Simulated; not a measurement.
# O8Al4Ca2, PBE: a self-consistent calculation at fixed positions

Program: an electronic-structure code (development build), plane waves with its own PAW datasets. The cell is a slab in vacuum. It was generated, and needn't be a real material.

## Input

Lengths are in Å, energies in eV and positions fractional. Keys for the starting density, mixing and convergence are left out.

```yaml
crystal:
  lattice:
    - [5.532293, 0.0, 0.0]
    - [-1.676875, -6.756926, 0.0]
    - [0.0, 0.0, 18.67751059]
  atoms:
    - { symbol: O, position: [0.648342, 0.069673, 0.44746439] }
    - { symbol: O, position: [0.325656, 0.911556, 0.54273018] }
    - { symbol: O, position: [0.14015, 0.077612, 0.44641786] }
    - { symbol: O, position: [0.842788, 0.896003, 0.54995185] }
    - { symbol: Al, position: [0.340999, 0.889002, 0.44381464] }
    - { symbol: Al, position: [0.647269, 0.113531, 0.5523131] }
    - { symbol: Ca, position: [0.720556, 0.423415, 0.45174612] }
    - { symbol: Ca, position: [0.273234, 0.555866, 0.55618536] }
    - { symbol: O, position: [0.556374, 0.679906, 0.44566321] }
    - { symbol: O, position: [0.471168, 0.306715, 0.54588247] }
    - { symbol: O, position: [0.048617, 0.697774, 0.44558114] }
    - { symbol: O, position: [0.926597, 0.285696, 0.54887571] }
    - { symbol: Al, position: [0.831299, 0.860235, 0.44679942] }
    - { symbol: Al, position: [0.149517, 0.105623, 0.54360243] }
kpoints:
  mp_grid: { grid: [4, 3, 1], shift: [0.5, 0.5, 0.0] }
magnetization:
  spin_polarized: false
scf:
  occupations: { method: fermi_dirac }
hamiltonian:
  pseudopotentials: { kind: paw }
  xc: pbe
basis:
  ecutwfc: 420
```

## Result

- Free energy: -10339.3900 eV per cell, -738.5279 eV per atom (its zero depends on the PAW datasets)
- Energy extrapolated to zero smearing: -10339.3900 eV per cell
- Valence electrons: 80
- k-points at the start of the run: 6
- Spin: not polarised

Electrons near each atom are the smooth valence density's integral over a sphere (radii in Å: O 0.95, Al 1.40, Ca 1.40). The spheres may overlap, only waves up to 11 Å⁻¹ are summed, and the values aren't ionic charges.

| Atom | Electrons |
|---|---|
| O 1 | 5.80 |
| O 2 | 5.83 |
| O 3 | 5.79 |
| O 4 | 5.71 |
| Al 5 | 3.62 |
| Al 6 | 3.71 |
| Ca 7 | 8.65 |
| Ca 8 | 8.44 |
| O 9 | 5.78 |
| O 10 | 5.77 |
| O 11 | 5.78 |
| O 12 | 5.80 |
| Al 13 | 3.87 |
| Al 14 | 3.55 |

Long-wave Fourier components of the smooth valence density, as its integral over the cell times exp(-iG·r), in electrons:

| h k l | d, Å | Re | Im |
|---|---|---|---|
| 0 0 1 | 18.677 | -74.9 | -0.82 |
| 0 0 2 | 9.339 | 60.7 | 1.35 |
| 0 1 0 | 6.757 | 2.83 | 0.36 |
| 0 1 1 | 6.354 | -0.02 | -0.83 |
| 0 1 -1 | 6.354 | -5.34 | 0.45 |
| 0 0 3 | 6.226 | -40.7 | -1.42 |
| 0 1 2 | 5.474 | -2.44 | 0.79 |
| 0 1 -2 | 5.474 | 7.02 | -1.34 |
| 1 0 0 | 5.369 | -2.19 | 1.74 |
| 1 0 1 | 5.160 | 6.29 | -1.54 |
| 1 0 -1 | 5.160 | -2.04 | -1.81 |
| 1 -1 0 | 4.805 | -2.79 | -1.71 |
| 0 0 4 | 4.669 | 18.7 | 0.99 |
| 1 0 2 | 4.655 | -9.64 | 1.26 |

This state isn't known to be the ground state.
